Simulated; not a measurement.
# Ir4Nd2, PBE +U: a self-consistent calculation at fixed positions

Program: an electronic-structure code (development build), plane waves with its own PAW datasets. The cell is strained, with displaced atoms. It was generated, and needn't be a real material.

## Input

Lengths are in Å, energies in eV and positions fractional. Keys for the starting density, mixing and convergence are left out.

```yaml
crystal:
  lattice:
    - [-0.087388, 3.910904, 3.771763]
    - [3.639215, -0.009714, 3.694089]
    - [3.765506, 3.95952, -0.136004]
  atoms:
    - { symbol: Ir, position: [0.628487, 0.611315, 0.649196], spin: 1.0 }
    - { symbol: Ir, position: [0.138811, 0.63249, 0.655277], spin: 1.0 }
    - { symbol: Ir, position: [0.614859, 0.600897, 0.134225], spin: 1.0 }
    - { symbol: Ir, position: [0.629869, 0.12408, 0.609951], spin: 1.0 }
    - { symbol: Nd, position: [0.976212, 0.002826, 0.030313], spin: 3.0 }
    - { symbol: Nd, position: [0.257855, 0.232465, 0.223155], spin: 3.0 }
kpoints:
  mp_grid: { grid: [4, 4, 4], shift: [0.0, 0.5, 0.0] }
magnetization:
  spin_polarized: true
scf:
  occupations: { method: fermi_dirac, width: 0.0617 }
hamiltonian:
  pseudopotentials: { kind: paw }
  xc: pbe
  hubbard:
    projectors: all-electron-ortho-atomic
    sites:
      - { species: Ir, l: d, u_eff: 2.94 }
      - { species: Nd, l: f, u_eff: 6.25 }
basis:
  ecutwfc: 420
```

## Result

- Free energy: -62395.9315 eV per cell, -10399.3219 eV per atom (its zero depends on the PAW datasets)
- Energy extrapolated to zero smearing: -62395.9134 eV per cell
- Valence electrons: 96
- k-points at the start of the run: 32
- Spin: collinear
- Total spin moment of the cell: about 6.0 μB

Electrons near each atom are the smooth valence density's integral over a sphere (radii in Å: Ir 1.40, Nd 1.40). The spheres may overlap, only waves up to 11 Å⁻¹ are summed, and the values aren't ionic charges. The spin moments are the program's own, from other spheres that don't overlap.

| Atom | Electrons | Spin moment, μB |
|---|---|---|
| Ir 1 | 16.19 | -0.08 |
| Ir 2 | 16.13 | -0.06 |
| Ir 3 | 16.16 | -0.07 |
| Ir 4 | 16.18 | -0.07 |
| Nd 5 | 11.59 | 3.02 |
| Nd 6 | 11.58 | 3.04 |

Long-wave Fourier components of the smooth valence density, as the integral over the cell of the density times exp(-iG·r), in electrons:

| h k l | d, Å | Re | Im |
|---|---|---|---|
| 0 0 1 | 4.540 | -5.74 | 9.07 |
| 1 0 0 | 4.466 | -10.7 | 9.75 |
| 0 1 0 | 4.338 | -9.69 | 7.19 |
| 1 1 1 | 4.324 | -10.7 | -9.30 |
| 1 0 1 | 3.940 | 2.03 | -1.63 |
| 1 1 0 | 3.796 | 5.25 | 0.77 |
| 0 1 1 | 3.741 | -5.82 | -3.74 |
| 0 1 -1 | 2.754 | 11.1 | 3.02 |
| 1 0 -1 | 2.743 | 10.8 | -1.34 |
| 1 1 2 | 2.726 | 9.57 | -0.89 |
| 2 1 1 | 2.714 | 11.6 | 8.46 |
| 1 -1 0 | 2.700 | 10.8 | -1.00 |
| 1 2 1 | 2.592 | 9.05 | 0.22 |
| 1 0 2 | 2.385 | 12.9 | 15.6 |

This state isn't known to be the ground state. An open f shell has many self-consistent states, and a run often ends in a higher one.
